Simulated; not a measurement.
# LuBi2O4Na, r2SCAN: a self-consistent calculation at fixed positions

Program: an electronic-structure code (development build), plane waves with its own PAW datasets. The cell is a known structure type with other elements put in, then strained and with its atoms displaced. It was generated, and needn't be a real material.

## Input

Lengths are in Å, energies in eV and positions fractional. Keys for the starting density, mixing and convergence are left out.

```yaml
crystal:
  lattice:
    - [3.741929, 0.021012, -0.008054]
    - [0.021012, 3.724242, 0.004763]
    - [-0.019125, 0.011309, 8.82756]
  atoms:
    - { symbol: Lu, position: [0.011309, 0.00314, 0.998469] }
    - { symbol: Bi, position: [0.475725, 0.471951, 0.736703] }
    - { symbol: Bi, position: [0.537218, 0.4859, 0.284612] }
    - { symbol: O, position: [0.489161, 0.979889, 0.865504] }
    - { symbol: O, position: [0.022219, 0.526388, 0.832905] }
    - { symbol: O, position: [0.528828, 0.973682, 0.14264] }
    - { symbol: O, position: [0.944494, 0.496744, 0.137005] }
    - { symbol: Na, position: [0.024066, 0.024961, 0.515055] }
kpoints:
  mp_grid: { grid: [5, 5, 2], shift: [0.0, 0.5, 0.0] }
magnetization:
  spin_polarized: false
scf:
  occupations: { method: fermi_dirac }
  lower_state_search: "off"
hamiltonian:
  pseudopotentials: { kind: paw }
  xc: r2scan
basis:
  ecutwfc: 500
```

## Result

- Free energy: -43330.2324 eV per cell, -5416.2790 eV per atom (its zero depends on the PAW datasets)
- Energy extrapolated to zero smearing: -43330.2121 eV per cell
- Valence electrons: 88
- k-points at the start of the run: 26
- Spin: not polarised

Electrons near each atom are the smooth valence density's integral over a sphere (radii in Å: Lu 1.40, Bi 1.40, O 0.95, Na 1.40). The spheres may overlap, only waves up to 11 Å⁻¹ are summed, and the values aren't ionic charges.

| Atom | Electrons |
|---|---|
| Lu 1 | 23.19 |
| Bi 2 | 13.19 |
| Bi 3 | 12.92 |
| O 4 | 5.83 |
| O 5 | 5.89 |
| O 6 | 5.76 |
| O 7 | 5.82 |
| Na 8 | 8.38 |

Long-wave Fourier components of the smooth valence density, as its integral over the cell times exp(-iG·r), in electrons:

| h k l | d, Å | Re | Im |
|---|---|---|---|
| 0 0 1 | 8.828 | 25.3 | 1.68 |
| 0 0 2 | 4.414 | 2.50 | 1.08 |
| 1 0 0 | 3.742 | 7.24 | -0.06 |
| 0 1 0 | 3.724 | 7.39 | -1.80 |
| 1 0 -1 | 3.450 | 7.37 | -0.82 |
| 1 0 1 | 3.440 | 19.8 | 1.75 |
| 0 1 1 | 3.434 | 15.4 | 2.43 |
| 0 1 -1 | 3.428 | 14.8 | 2.12 |
| 0 0 3 | 2.942 | 1.35 | -0.92 |
| 1 0 -2 | 2.860 | 33.5 | 0.51 |
| 0 1 2 | 2.850 | 37.6 | -2.06 |
| 1 0 2 | 2.848 | 37.4 | -5.68 |
| 0 1 -2 | 2.843 | 38.9 | 2.06 |
| 1 1 0 | 2.655 | 18.9 | -3.10 |

This state isn't known to be the ground state.
